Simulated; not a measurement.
# Sr2H2Br2, r2SCAN with spin-orbit coupling: a self-consistent calculation at fixed positions

Program: an electronic-structure code (development build), plane waves with its own PAW datasets. The cell is a known structure type with other elements put in, at an estimated volume. It was generated, and needn't be a real material.

## Input

Lengths are in Å, energies in eV and positions fractional. Keys for the starting density, mixing and convergence are left out.

```yaml
crystal:
  lattice:
    - [3.963916, 0.0, 0.0]
    - [0.0, 3.963916, 0.0]
    - [0.0, 0.0, 8.128185]
  atoms:
    - { symbol: Sr, position: [0.0, 0.5, 0.14] }
    - { symbol: Sr, position: [0.5, 0.0, 0.86] }
    - { symbol: H, position: [0.0, 0.0, 0.0] }
    - { symbol: H, position: [0.5, 0.5, 0.0] }
    - { symbol: Br, position: [0.0, 0.5, 0.67] }
    - { symbol: Br, position: [0.5, 0.0, 0.33] }
kpoints:
  mp_grid: { grid: [5, 5, 3], shift: [0.5, 0.5, 0.5] }
magnetization:
  noncollinear: true
  spin_orbit: true
scf:
  occupations: { method: fermi_dirac }
hamiltonian:
  pseudopotentials: { kind: paw_fr }
  xc: r2scan
basis:
  ecutwfc: 500
```

## Result

- Free energy: -12721.1977 eV per cell, -2120.1996 eV per atom (its zero depends on the PAW datasets)
- Energy extrapolated to zero smearing: -12721.1977 eV per cell
- Valence electrons: 36
- k-points at the start of the run: 12
- Spin: spinor wavefunctions, with every site's spin moment under 0.01 μB

Electrons near each atom are the smooth valence density's integral over a sphere (radii in Å: Sr 1.40, H 0.66, Br 1.40). The spheres may overlap, only waves up to 11 Å⁻¹ are summed, and the values aren't ionic charges.

| Atom | Electrons |
|---|---|
| Sr 1 | 8.09 |
| Sr 2 | 8.09 |
| H 3 | 0.73 |
| H 4 | 0.73 |
| Br 5 | 6.13 |
| Br 6 | 6.13 |

Long-wave Fourier components of the smooth valence density, as its integral over the cell times exp(-iG·r), in electrons:

| h k l | d, Å | Re | Im |
|---|---|---|---|
| 0 0 1 | 8.128 | 7.01 | 0.00 |
| 0 0 2 | 4.064 | -5.11 | 0.00 |
| 0 1 1 | 3.563 | 0.00 | 1.82 |
| 0 1 -1 | 3.563 | 0.00 | -1.82 |
| 1 0 1 | 3.563 | 0.00 | -1.82 |
| 1 0 -1 | 3.563 | 0.00 | 1.82 |
| 0 1 2 | 2.838 | 0.00 | 12.9 |
| 0 1 -2 | 2.838 | 0.00 | -12.9 |
| 1 0 2 | 2.838 | 0.00 | -12.9 |
| 1 0 -2 | 2.838 | 0.00 | 12.9 |
| 1 1 0 | 2.803 | -11.9 | 0.00 |
| 1 -1 0 | 2.803 | -11.9 | 0.00 |
| 0 0 3 | 2.709 | -1.08 | 0.00 |
| 1 1 1 | 2.650 | -1.44 | 0.00 |

This state isn't known to be the ground state.
